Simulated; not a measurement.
# NaO2Rh, r2SCAN0: a self-consistent calculation at fixed positions

Program: an electronic-structure code (development build), plane waves with its own PAW datasets. The cell is strained, with displaced atoms. It was generated, and needn't be a real material.

## Input

Lengths are in Å, energies in eV and positions fractional. Keys for the starting density, mixing and convergence are left out.

```yaml
crystal:
  lattice:
    - [3.159057, -0.001088, 0.000577]
    - [-1.58047, 2.734333, -0.005933]
    - [0.001593, -1.833415, 5.272472]
  atoms:
    - { symbol: Na, position: [0.042893, 0.02474, 0.004383] }
    - { symbol: O, position: [0.238482, 0.449708, 0.719888] }
    - { symbol: O, position: [0.817453, 0.596671, 0.302777] }
    - { symbol: Rh, position: [0.515773, 0.003827, 0.481941], spin: 1.0 }
kpoints:
  mp_grid: { grid: [4, 4, 2], shift: [0, 0, 0] }
magnetization:
  spin_polarized: true
scf:
  occupations: { method: fermi_dirac }
hamiltonian:
  pseudopotentials: { kind: paw }
  xc: r2scan0
basis:
  ecutwfc: 500
```

## Result

The hybrid ran on the mesh above. Its free energy and density were then corrected to a 7×7×4 mesh, by adding the change that an r2SCAN run showed between the two meshes.

- Free energy: -9038.2532 eV per cell, -2259.5633 eV per atom (its zero depends on the PAW datasets)
- Valence electrons: 38
- k-points at the start of the run: 20
- Spin: collinear, with every site's spin moment under 0.01 μB

Electrons near each atom are the smooth valence density's integral over a sphere (radii in Å: Na 1.40, O 0.95, Rh 1.40). The spheres may overlap, only waves up to 11 Å⁻¹ are summed, and the values aren't ionic charges.

| Atom | Electrons |
|---|---|
| Na 1 | 8.47 |
| O 2 | 5.64 |
| O 3 | 5.74 |
| Rh 4 | 16.32 |

Long-wave Fourier components of the smooth valence density, as the integral over the cell of the density times exp(-iG·r), in electrons:

| h k l | d, Å | Re | Im |
|---|---|---|---|
| 0 0 1 | 5.269 | -9.09 | -1.57 |
| 0 1 -1 | 2.696 | -4.90 | 0.64 |
| 1 -1 0 | 2.695 | -1.52 | -0.06 |
| 1 0 0 | 2.694 | -1.44 | -1.10 |
| 0 0 2 | 2.634 | 8.35 | 2.78 |
| 1 -1 1 | 2.587 | 7.44 | 0.30 |
| 1 0 -1 | 2.586 | 7.12 | -2.63 |
| 0 1 0 | 2.580 | 8.25 | -0.13 |
| 0 1 -2 | 2.252 | 20.4 | -2.59 |
| 1 -1 -1 | 2.247 | 19.7 | -1.73 |
| 1 0 1 | 2.247 | 19.3 | -3.06 |
| 1 -1 2 | 2.071 | 0.23 | -2.32 |
| 1 0 -2 | 2.070 | 0.29 | 1.05 |
| 0 1 1 | 2.064 | 2.40 | -2.50 |

This state isn't known to be the ground state.
